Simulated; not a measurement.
# In2Tl2Se4, r2SCAN: a self-consistent calculation at fixed positions

Program: an electronic-structure code (development build), plane waves with its own PAW datasets. The cell is strained, with displaced atoms. It was generated, and needn't be a real material.

## Input

Lengths are in Å, energies in eV and positions fractional. Keys for the starting density, mixing and convergence are left out.

```yaml
crystal:
  lattice:
    - [-4.121958, 3.99865, 3.72636]
    - [4.018563, -3.914087, 3.504692]
    - [4.08017, 3.872299, -3.626631]
  atoms:
    - { symbol: In, position: [0.753958, 0.25249, 0.501953] }
    - { symbol: In, position: [0.250416, 0.746239, 0.50144] }
    - { symbol: Tl, position: [0.239942, 0.23873, 0.993909] }
    - { symbol: Tl, position: [0.757298, 0.758369, 0.016337] }
    - { symbol: Se, position: [0.672906, 0.179746, 0.834495] }
    - { symbol: Se, position: [0.169324, 0.320025, 0.495685] }
    - { symbol: Se, position: [0.330078, 0.822281, 0.153111] }
    - { symbol: Se, position: [0.826845, 0.671431, 0.500852] }
kpoints:
  mp_grid: { grid: [4, 4, 3], shift: [0.0, 0.5, 0.5] }
magnetization:
  spin_polarized: false
scf:
  occupations: { method: fermi_dirac, width: 0.067 }
  lower_state_search: "off"
hamiltonian:
  pseudopotentials: { kind: paw }
  xc: r2scan
basis:
  ecutwfc: 500
```

## Result

- Free energy: -56058.5078 eV per cell, -7007.3135 eV per atom (its zero depends on the PAW datasets)
- Energy extrapolated to zero smearing: -56058.5078 eV per cell
- Valence electrons: 116
- k-points at the start of the run: 24
- Spin: not polarised

Electrons near each atom are the smooth valence density's integral over a sphere (radii in Å: In 1.40, Tl 1.40, Se 1.40). The spheres may overlap, only waves up to 11 Å⁻¹ are summed, and the values aren't ionic charges.

| Atom | Electrons |
|---|---|
| In 1 | 11.43 |
| In 2 | 11.37 |
| Tl 3 | 11.13 |
| Tl 4 | 11.14 |
| Se 5 | 15.02 |
| Se 6 | 14.99 |
| Se 7 | 14.99 |
| Se 8 | 14.99 |

Long-wave Fourier components of the smooth valence density, as the integral over the cell of the density times exp(-iG·r), in electrons:

| h k l | d, Å | Re | Im |
|---|---|---|---|
| 1 -1 0 | 5.671 | -12.5 | 0.21 |
| 0 0 1 | 5.615 | -13.5 | -0.16 |
| 1 0 -1 | 5.471 | 0.18 | -0.70 |
| 1 0 0 | 5.388 | 1.38 | 0.30 |
| 0 1 0 | 5.315 | 0.38 | -0.41 |
| 0 1 -1 | 5.260 | -1.49 | 0.88 |
| 1 -1 -1 | 4.048 | 6.57 | 1.42 |
| 1 -1 1 | 3.934 | 8.97 | -1.46 |
| 1 1 -1 | 3.614 | 15.2 | -1.48 |
| 2 -1 -1 | 3.282 | -33.5 | 0.83 |
| 2 -1 0 | 3.233 | 35.2 | -0.21 |
| 1 0 -2 | 3.231 | 31.8 | -2.19 |
| 0 1 1 | 3.193 | 34.7 | 1.07 |
| 1 -2 0 | 3.186 | -29.9 | 0.88 |

This state isn't known to be the ground state.
